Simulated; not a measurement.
# Na4O4C4N4, PBE: a self-consistent calculation at fixed positions

Program: an electronic-structure code (development build), plane waves with its own PAW datasets. The cell is a slab in vacuum. It was generated, and needn't be a real material.

## Input

Lengths are in Å, energies in eV and positions fractional. Keys for the starting density, mixing and convergence are left out.

```yaml
crystal:
  lattice:
    - [5.561763, 0.0, 0.0]
    - [-2.455786, 5.704025, 0.0]
    - [0.0, 0.0, 21.85074845]
  atoms:
    - { symbol: Na, position: [0.513244, 0.751666, 0.3806855] }
    - { symbol: Na, position: [0.501913, 0.249105, 0.46514536] }
    - { symbol: Na, position: [0.493587, 0.761179, 0.53983449] }
    - { symbol: Na, position: [0.508075, 0.231289, 0.61981695] }
    - { symbol: O, position: [0.724669, 0.138406, 0.37706871] }
    - { symbol: O, position: [0.756643, 0.660586, 0.45641818] }
    - { symbol: O, position: [0.742449, 0.138645, 0.53968332] }
    - { symbol: O, position: [0.7488, 0.644119, 0.61672924] }
    - { symbol: C, position: [0.98535, 0.24322, 0.37792245] }
    - { symbol: C, position: [0.99449, 0.75538, 0.46029692] }
    - { symbol: C, position: [0.97701, 0.252877, 0.54439863] }
    - { symbol: C, position: [0.977804, 0.742458, 0.62293129] }
    - { symbol: "N", position: [0.237395, 0.317897, 0.37742086] }
    - { symbol: "N", position: [0.242394, 0.830072, 0.45922417] }
    - { symbol: "N", position: [0.25686, 0.335315, 0.54247901] }
    - { symbol: "N", position: [0.205992, 0.824795, 0.62268393] }
kpoints:
  mp_grid: { grid: [4, 3, 1], shift: [0.0, 0.5, 0.0] }
magnetization:
  spin_polarized: false
scf:
  occupations: { method: fermi_dirac }
hamiltonian:
  pseudopotentials: { kind: paw }
  xc: pbe
basis:
  ecutwfc: 420
```

## Result

- Free energy: -10756.3483 eV per cell, -672.2718 eV per atom (its zero depends on the PAW datasets)
- Energy extrapolated to zero smearing: -10756.3483 eV per cell
- Valence electrons: 96
- k-points at the start of the run: 7
- Spin: not polarised

Electrons near each atom are the smooth valence density's integral over a sphere (radii in Å: Na 1.40, O 0.95, C 1.06, N 1.02). The spheres may overlap, only waves up to 11 Å⁻¹ are summed, and the values aren't ionic charges.

| Atom | Electrons |
|---|---|
| Na 1 | 8.31 |
| Na 2 | 8.35 |
| Na 3 | 8.38 |
| Na 4 | 8.28 |
| O 5 | 5.79 |
| O 6 | 5.99 |
| O 7 | 5.98 |
| O 8 | 6.06 |
| C 9 | 4.70 |
| C 10 | 5.23 |
| C 11 | 4.79 |
| C 12 | 5.81 |
| N 13 | 5.04 |
| N 14 | 5.15 |
| N 15 | 4.82 |
| N 16 | 5.39 |

Long-wave Fourier components of the smooth valence density, as the integral over the cell of the density times exp(-iG·r), in electrons:

| h k l | d, Å | Re | Im |
|---|---|---|---|
| 0 0 1 | 21.851 | -80.7 | 0.14 |
| 0 0 2 | 10.925 | 43.2 | -0.48 |
| 0 0 3 | 7.284 | -3.47 | 0.96 |
| 0 1 0 | 5.704 | 2.49 | 0.70 |
| 0 1 1 | 5.519 | -5.37 | -1.79 |
| 0 1 -1 | 5.519 | 1.36 | 0.36 |
| 0 0 4 | 5.463 | -19.7 | -1.23 |
| 1 0 0 | 5.108 | -18.3 | 5.60 |
| 0 1 2 | 5.056 | 4.12 | 1.97 |
| 0 1 -2 | 5.056 | -2.36 | -0.69 |
| 1 0 1 | 4.974 | 16.2 | -3.91 |
| 1 0 -1 | 4.974 | 15.5 | -5.45 |
| 1 -1 0 | 4.885 | -1.33 | -1.42 |
| 1 -1 1 | 4.767 | 15.5 | 0.70 |

This state isn't known to be the ground state.
